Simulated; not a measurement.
# Ag2, PBE: a self-consistent calculation at fixed positions

Program: an electronic-structure code (development build), plane waves with its own PAW datasets. The cell is strained, with displaced atoms. It was generated, and needn't be a real material.

## Input

Lengths are in Å, energies in eV and positions fractional. Keys for the starting density, mixing and convergence are left out.

```yaml
crystal:
  lattice:
    - [-2.150893, 4.175794, 2.079768]
    - [2.058462, -0.018903, 2.025143]
    - [2.013896, 2.006566, 0.025664]
  atoms:
    - { symbol: Ag, position: [0.007833, 0.987345, 0.023788] }
    - { symbol: Ag, position: [0.500205, 0.494829, 0.966296] }
kpoints:
  mp_grid: { grid: [4, 7, 8], shift: [0.5, 0.0, 0.5] }
magnetization:
  spin_polarized: false
scf:
  occupations: { method: fermi_dirac, width: 0.0166 }
  lower_state_search: "off"
hamiltonian:
  pseudopotentials: { kind: paw }
  xc: pbe
basis:
  ecutwfc: 420
```

## Result

- Free energy: -15181.0883 eV per cell, -7590.5442 eV per atom (its zero depends on the PAW datasets)
- Energy extrapolated to zero smearing: -15181.0882 eV per cell
- Valence electrons: 38
- k-points at the start of the run: 112
- Spin: not polarised

Electrons near each atom are the smooth valence density's integral over a sphere (radii in Å: Ag 1.40). The spheres may overlap, only waves up to 11 Å⁻¹ are summed, and the values aren't ionic charges.

| Atom | Electrons |
|---|---|
| Ag 1 | 18.12 |
| Ag 2 | 18.12 |

Long-wave Fourier components of the smooth valence density, as its integral over the cell times exp(-iG·r), in electrons:

| h k l | d, Å | Re | Im |
|---|---|---|---|
| 1 0 0 | 4.835 | -0.02 | -0.77 |
| 0 1 1 | 2.454 | 0.29 | -3.31 |
| 0 1 0 | 2.441 | -0.03 | 0.49 |
| 1 0 1 | 2.425 | 0.03 | -4.26 |
| 2 0 0 | 2.417 | 20.8 | -1.05 |
| 1 -1 0 | 2.374 | 20.4 | -1.66 |
| 1 1 1 | 2.347 | 19.9 | 1.23 |
| 0 0 1 | 2.307 | 19.6 | 0.61 |
| 1 -1 -1 | 2.058 | 17.1 | -1.93 |
| 2 0 1 | 2.050 | 16.8 | -0.33 |
| 1 1 0 | 2.026 | 17.0 | 0.52 |
| 2 -1 0 | 1.916 | -0.12 | -1.12 |
| 2 1 1 | 1.881 | 0.11 | -3.11 |
| 1 0 -1 | 1.853 | 0.13 | 2.33 |

This state isn't known to be the ground state.
